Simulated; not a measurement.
# La2Cu2Si2, a composed functional: a self-consistent calculation at fixed positions

Program: an electronic-structure code (development build), plane waves with its own PAW datasets. The cell is strained, with displaced atoms. It was generated, and needn't be a real material.

## Input

Lengths are in Å, energies in eV and positions fractional. Keys for the starting density, mixing and convergence are left out.

```yaml
crystal:
  lattice:
    - [4.161177, 0.020541, 0.041009]
    - [-2.0628, 3.6787, -0.11415]
    - [0.078402, -0.206732, 8.164465]
  atoms:
    - { symbol: La, position: [0.968763, 0.986807, 0.013392] }
    - { symbol: La, position: [0.015432, 0.006945, 0.500635] }
    - { symbol: Cu, position: [0.324513, 0.683999, 0.255859] }
    - { symbol: Cu, position: [0.637669, 0.330022, 0.755358] }
    - { symbol: Si, position: [0.325823, 0.656862, 0.732626] }
    - { symbol: Si, position: [0.675057, 0.291748, 0.243141] }
kpoints:
  mp_grid: { grid: [5, 5, 3], shift: [0.0, 0.0, 0.0] }
magnetization:
  spin_polarized: false
scf:
  occupations: { method: cold, width: 0.0725 }
  lower_state_search: "off"
hamiltonian:
  pseudopotentials: { kind: paw }
  xc: { exchange: rpw86, correlation: pbe }
basis:
  ecutwfc: 420
```

## Result

- Free energy: -27219.1373 eV per cell, -4536.5229 eV per atom (its zero depends on the PAW datasets)
- Energy extrapolated to zero smearing: -27219.1373 eV per cell
- Valence electrons: 68
- k-points at the start of the run: 38
- Spin: not polarised

Electrons near each atom are the smooth valence density's integral over a sphere (radii in Å: La 1.40, Cu 1.40, Si 1.40). The spheres may overlap, only waves up to 11 Å⁻¹ are summed, and the values aren't ionic charges.

| Atom | Electrons |
|---|---|
| La 1 | 8.26 |
| La 2 | 8.26 |
| Cu 3 | 18.79 |
| Cu 4 | 18.72 |
| Si 5 | 3.49 |
| Si 6 | 3.58 |

Long-wave Fourier components of the smooth valence density, as the integral over the cell of the density times exp(-iG·r), in electrons:

| h k l | d, Å | Re | Im |
|---|---|---|---|
| 0 0 1 | 8.155 | -0.33 | -0.76 |
| 0 0 2 | 4.078 | -24.7 | 0.53 |
| 0 1 0 | 3.685 | -4.65 | 0.56 |
| 1 0 0 | 3.639 | -8.42 | -1.53 |
| 1 -1 0 | 3.607 | -7.19 | -1.87 |
| 0 1 -1 | 3.424 | -24.7 | 1.48 |
| 1 -1 1 | 3.351 | 23.9 | 3.97 |
| 1 0 -1 | 3.333 | 22.3 | 5.90 |
| 1 0 1 | 3.314 | -22.5 | -0.87 |
| 0 1 1 | 3.296 | 24.6 | -2.63 |
| 1 -1 -1 | 3.248 | -23.5 | -4.63 |
| 0 1 -2 | 2.806 | 20.2 | 1.09 |
| 1 -1 2 | 2.760 | 21.9 | 0.93 |
| 1 0 -2 | 2.726 | 22.3 | 3.64 |

This state isn't known to be the ground state.
